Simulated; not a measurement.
# H2Se, HSE06: a self-consistent calculation at fixed positions

Program: an electronic-structure code (development build), plane waves with its own PAW datasets. The cell is a known structure type with other elements put in, at an estimated volume, with no exact symmetry. It was generated, and needn't be a real material.

## Input

Lengths are in Å, energies in eV and positions fractional. Keys for the starting density, mixing and convergence are left out.

```yaml
crystal:
  lattice:
    - [0.02638064, 2.85732116, 2.88117877]
    - [2.93275418, -0.0708073, 2.97836773]
    - [3.0228553, 3.04461022, -0.1609074]
  atoms:
    - { symbol: H, position: [0.146433, 0.330674, 0.271158] }
    - { symbol: H, position: [0.671531, 0.700554, 0.776918] }
    - { symbol: Se, position: [0.941246, 0.072895, 0.964207] }
kpoints:
  mp_grid: { grid: [3, 3, 3], shift: [0, 0, 0] }
magnetization:
  spin_polarized: false
scf:
  occupations: { method: cold, width: 0.0181 }
hamiltonian:
  pseudopotentials: { kind: paw }
  xc: hse06
basis:
  ecutwfc: 420
```

## Result

The hybrid ran on the mesh above. Its free energy and density were then corrected to a 5×5×5 mesh, by adding the change that a PBE run showed between the two meshes.

- Free energy: -5498.0037 eV per cell, -1832.6679 eV per atom (its zero depends on the PAW datasets)
- Valence electrons: 18
- k-points at the start of the run: 14
- Spin: not polarised

Electrons near each atom are the smooth valence density's integral over a sphere (radii in Å: H 0.66, Se 1.40). The spheres may overlap, only waves up to 11 Å⁻¹ are summed, and the values aren't ionic charges.

| Atom | Electrons |
|---|---|
| H 1 | 0.37 |
| H 2 | 0.41 |
| Se 3 | 14.55 |

Long-wave Fourier components of the smooth valence density, as the integral over the cell of the density times exp(-iG·r), in electrons:

| h k l | d, Å | Re | Im |
|---|---|---|---|
| 0 0 1 | 3.616 | 11.7 | 2.70 |
| 0 1 0 | 3.474 | 10.0 | -5.19 |
| 1 1 1 | 3.368 | 11.7 | 1.66 |
| 1 0 0 | 3.328 | 10.7 | 4.19 |
| 1 1 0 | 3.001 | 9.85 | -1.50 |
| 1 0 1 | 2.977 | 7.91 | 5.62 |
| 0 1 1 | 2.962 | 9.45 | -2.26 |
| 0 1 -1 | 2.210 | 7.25 | -5.26 |
| 1 1 2 | 2.141 | 8.33 | 3.03 |
| 1 0 -1 | 2.129 | 8.57 | 1.64 |
| 1 2 1 | 2.089 | 8.11 | -2.38 |
| 1 -1 0 | 2.061 | 5.85 | 6.16 |
| 2 1 1 | 2.029 | 7.18 | 4.26 |
| 1 1 -1 | 1.867 | 6.72 | -2.32 |

This state isn't known to be the ground state.
